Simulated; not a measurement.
# Cl6Pr2, PBE: a self-consistent calculation at fixed positions

Program: an electronic-structure code (development build), plane waves with its own PAW datasets. The cell is a slab in vacuum. It was generated, and needn't be a real material.

## Input

Lengths are in Å, energies in eV and positions fractional. Keys for the starting density, mixing and convergence are left out.

```yaml
crystal:
  lattice:
    - [4.183764, 0.0, 0.0]
    - [0.205158, 7.553536, 0.0]
    - [0.0, 0.0, 22.02318645]
  symmetry: { detect: false, time_reversal: true }
  atoms:
    - { symbol: Cl, position: [0.32704, 0.638151, 0.53655711] }
    - { symbol: Cl, position: [0.819529, 0.380514, 0.61404314] }
    - { symbol: Cl, position: [0.213914, 0.984231, 0.58202094] }
    - { symbol: Cl, position: [0.76602, 0.938546, 0.47238752] }
    - { symbol: Cl, position: [0.208938, 0.129066, 0.38595687] }
    - { symbol: Cl, position: [0.778844, 0.494744, 0.40918874] }
    - { symbol: Pr, position: [0.29799, 0.717972, 0.40970986], spin: 2.0 }
    - { symbol: Pr, position: [0.755886, 0.775519, 0.60107501], spin: 2.0 }
kpoints:
  mp_grid: { grid: [4, 3, 1], shift: [0.0, 0.0, 0.0] }
magnetization:
  spin_polarized: true
scf:
  occupations: { method: gaussian, width: 0.1737 }
  lower_state_search: "off"
hamiltonian:
  pseudopotentials: { kind: paw }
  xc: pbe
efield:
  axis: 3
  dipole_correction: true
basis:
  ecutwfc: 420
```

## Result

- Free energy: -20359.1038 eV per cell, -2544.8880 eV per atom (its zero depends on the PAW datasets)
- Energy extrapolated to zero smearing: -20358.9844 eV per cell
- Valence electrons: 68
- k-points at the start of the run: 7
- Spin: collinear
- Total spin moment of the cell: about 4.0 μB

Electrons near each atom are the smooth valence density's integral over a sphere (radii in Å: Cl 1.28, Pr 1.40). The spheres may overlap, only waves up to 11 Å⁻¹ are summed, and the values aren't ionic charges. The spin moments are the program's own, from other spheres that don't overlap.

| Atom | Electrons | Spin moment, μB |
|---|---|---|
| Cl 1 | 6.32 | -0.03 |
| Cl 2 | 6.13 | -0.05 |
| Cl 3 | 6.28 | -0.03 |
| Cl 4 | 6.17 | -0.05 |
| Cl 5 | 6.10 | -0.15 |
| Cl 6 | 6.24 | -0.02 |
| Pr 7 | 10.33 | 2.09 |
| Pr 8 | 10.44 | 2.00 |

Long-wave Fourier components of the smooth valence density, as its integral over the cell times exp(-iG·r), in electrons:

| h k l | d, Å | Re | Im |
|---|---|---|---|
| 0 0 1 | 22.023 | -56.9 | 0.76 |
| 0 0 2 | 11.012 | 29.1 | -0.98 |
| 0 1 0 | 7.553 | 1.05 | 19.5 |
| 0 0 3 | 7.341 | 2.20 | 0.52 |
| 0 1 1 | 7.145 | -3.21 | -17.2 |
| 0 1 -1 | 7.145 | 0.56 | -18.2 |
| 0 1 2 | 6.229 | 4.73 | 11.2 |
| 0 1 -2 | 6.229 | -0.80 | 14.3 |
| 0 0 4 | 5.506 | -23.9 | 0.26 |
| 0 1 3 | 5.264 | -4.86 | -3.15 |
| 0 1 -3 | 5.264 | -0.29 | -8.53 |
| 0 1 4 | 4.449 | 3.71 | -4.07 |
| 0 1 -4 | 4.449 | 1.88 | 1.58 |
| 0 0 5 | 4.405 | 29.7 | -0.80 |

This state isn't known to be the ground state. An open f shell has many self-consistent states, and a run often ends in a higher one.
